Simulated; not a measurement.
# CrRbF6, PBE +U: a self-consistent calculation at fixed positions

Program: an electronic-structure code (development build), plane waves with its own PAW datasets. The cell is a crystal's, with a point defect. It was generated, and needn't be a real material.

## Input

Lengths are in Å, energies in eV and positions fractional. Keys for the starting density, mixing and convergence are left out.

```yaml
crystal:
  lattice:
    - [-0.046198, 4.283767, 4.35051]
    - [4.191483, 0.051681, 4.252631]
    - [4.335493, 4.329898, -0.092329]
  atoms:
    - { symbol: Cr, position: [0.989553, 0.993589, 0.984228], spin: 3.0 }
    - { symbol: Rb, position: [0.23513, 0.283312, 0.245675] }
    - { symbol: F, position: [0.802332, 0.164679, 0.235331] }
    - { symbol: F, position: [0.18757, 0.8316, 0.169213] }
    - { symbol: F, position: [0.207363, 0.833914, 0.795914] }
    - { symbol: F, position: [0.77009, 0.209606, 0.781558] }
    - { symbol: F, position: [0.196459, 0.207963, 0.809345] }
    - { symbol: F, position: [0.810065, 0.730519, 0.215416] }
kpoints:
  mp_grid: { grid: [4, 4, 4], shift: [0.0, 0.0, 0.5] }
magnetization:
  spin_polarized: true
scf:
  occupations: { method: fermi_dirac }
  lower_state_search: "off"
hamiltonian:
  pseudopotentials: { kind: paw }
  xc: pbe
  hubbard:
    projectors: all-electron-ortho-atomic
    sites: [{ species: Cr, l: d, u_eff: 3.25 }]
basis:
  ecutwfc: 420
```

## Result

- Free energy: -11493.1880 eV per cell, -1436.6485 eV per atom (its zero depends on the PAW datasets)
- Energy extrapolated to zero smearing: -11493.1861 eV per cell
- Valence electrons: 65
- k-points at the start of the run: 32
- Spin: collinear
- Total spin moment of the cell: about 1.0 μB

Electrons near each atom are the smooth valence density's integral over a sphere (radii in Å: Cr 1.40, Rb 1.40, F 0.96). The spheres may overlap, only waves up to 11 Å⁻¹ are summed, and the values aren't ionic charges. The spin moments are the program's own, from other spheres that don't overlap.

| Atom | Electrons | Spin moment, μB |
|---|---|---|
| Cr 1 | 16.96 | 0.72 |
| Rb 2 | 7.45 | 0.00 |
| F 3 | 6.67 | -0.03 |
| F 4 | 6.79 | 0.02 |
| F 5 | 6.90 | -0.01 |
| F 6 | 6.67 | 0.01 |
| F 7 | 6.69 | 0.00 |
| F 8 | 6.65 | -0.01 |

Eigenvalues of the Hubbard occupation matrices (spin up; spin down):

- Cr 1 3d: 0.34 0.35 0.40 0.41 0.96; 0.22 0.28 0.29 0.37 0.38

Long-wave Fourier components of the smooth valence density, as its integral over the cell times exp(-iG·r), in electrons:

| h k l | d, Å | Re | Im |
|---|---|---|---|
| 0 0 1 | 5.079 | 22.2 | -5.31 |
| 1 0 0 | 5.006 | 23.6 | -5.25 |
| 1 1 1 | 4.937 | 21.5 | 8.51 |
| 0 1 0 | 4.857 | 22.0 | -6.28 |
| 1 1 0 | 4.345 | 18.1 | -0.38 |
| 0 1 1 | 4.283 | 20.3 | 5.12 |
| 1 0 1 | 4.280 | 19.7 | -4.68 |
| 1 0 -1 | 3.119 | 6.12 | -1.43 |
| 1 1 2 | 3.063 | 6.48 | 1.78 |
| 2 1 1 | 3.052 | 4.82 | -2.74 |
| 0 1 -1 | 3.046 | 5.74 | -0.94 |
| 1 -1 0 | 2.993 | 7.50 | -2.74 |
| 1 2 1 | 2.985 | 6.99 | -1.06 |
| 1 1 -1 | 2.649 | 5.44 | -5.78 |

This state isn't known to be the ground state.
